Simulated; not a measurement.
# GdCuGa3Y2Si2O7, r2SCAN: a self-consistent calculation at fixed positions

Program: an electronic-structure code (development build), plane waves with its own PAW datasets. The cell is a stack of two films. It was generated, and needn't be a real material.

## Input

Lengths are in Å, energies in eV and positions fractional. Keys for the starting density, mixing and convergence are left out.

```yaml
crystal:
  lattice:
    - [5.768377, 0.094843, -0.147867]
    - [1.055248, 4.235325, -0.014733]
    - [-0.254155, 0.024698, 10.190618]
  atoms:
    - { symbol: Gd, position: [0.332279, 0.561063, 0.304726] }
    - { symbol: Cu, position: [0.243247, 0.104194, 0.086429] }
    - { symbol: Ga, position: [0.854368, 0.327457, 0.226581] }
    - { symbol: Ga, position: [0.031568, 0.721713, 0.049068] }
    - { symbol: Ga, position: [0.642515, 0.885542, 0.178803] }
    - { symbol: "Y", position: [0.072782, 0.138072, 0.853733] }
    - { symbol: "Y", position: [0.817426, 0.04899, 0.517617] }
    - { symbol: Si, position: [0.602942, 0.69261, 0.787775] }
    - { symbol: Si, position: [0.280672, 0.447242, 0.563294] }
    - { symbol: O, position: [0.453705, 0.595856, 0.680752] }
    - { symbol: O, position: [0.7041, 0.449679, 0.900538] }
    - { symbol: O, position: [0.15026, 0.773305, 0.459614] }
    - { symbol: O, position: [0.433915, 0.903109, 0.90515] }
    - { symbol: O, position: [0.058844, 0.305273, 0.62391] }
    - { symbol: O, position: [0.470309, 0.213283, 0.453963] }
    - { symbol: O, position: [0.804493, 0.858589, 0.732939] }
kpoints:
  mp_grid: { grid: [3, 4, 2], shift: [0.5, 0.0, 0.0] }
magnetization:
  spin_polarized: false
scf:
  occupations: { method: gaussian, width: 0.2974 }
  lower_state_search: standard
hamiltonian:
  pseudopotentials: { kind: paw }
  xc: r2scan
basis:
  ecutwfc: 500
```

## Result

- Free energy: -40329.8880 eV per cell, -2520.6180 eV per atom (its zero depends on the PAW datasets)
- Energy extrapolated to zero smearing: -40329.7801 eV per cell
- Valence electrons: 148
- k-points at the start of the run: 14
- Spin: not polarised

Electrons near each atom are the smooth valence density's integral over a sphere (radii in Å: Gd 1.40, Cu 1.40, Ga 1.40, Y 1.40, Si 1.40, O 0.95). The spheres may overlap, only waves up to 11 Å⁻¹ are summed, and the values aren't ionic charges.

| Atom | Electrons |
|---|---|
| Gd 1 | 16.22 |
| Cu 2 | 18.72 |
| Ga 3 | 12.06 |
| Ga 4 | 12.11 |
| Ga 5 | 12.17 |
| Y 6 | 9.02 |
| Y 7 | 9.12 |
| Si 8 | 8.06 |
| Si 9 | 5.60 |
| O 10 | 6.03 |
| O 11 | 5.87 |
| O 12 | 5.91 |
| O 13 | 5.82 |
| O 14 | 5.80 |
| O 15 | 5.90 |
| O 16 | 5.83 |

Long-wave Fourier components of the smooth valence density, as its integral over the cell times exp(-iG·r), in electrons:

| h k l | d, Å | Re | Im |
|---|---|---|---|
| 0 0 1 | 10.181 | 14.2 | -20.2 |
| 1 0 0 | 5.569 | 5.68 | -12.2 |
| 0 0 2 | 5.090 | -2.26 | -13.7 |
| 1 0 -1 | 4.993 | 16.1 | -9.32 |
| 1 0 1 | 4.785 | -1.48 | -0.90 |
| 0 1 0 | 4.217 | 9.36 | 0.05 |
| 0 1 1 | 3.905 | 12.1 | 6.82 |
| 0 1 -1 | 3.888 | 15.1 | 0.68 |
| 1 1 0 | 3.877 | 2.16 | -6.82 |
| 1 0 -2 | 3.855 | 10.7 | -5.34 |
| 1 0 2 | 3.666 | 11.3 | -26.9 |
| 1 1 -1 | 3.659 | -26.8 | -26.1 |
| 1 1 1 | 3.588 | -11.3 | -24.4 |
| 0 0 3 | 3.393 | -10.8 | -1.51 |

This state isn't known to be the ground state.
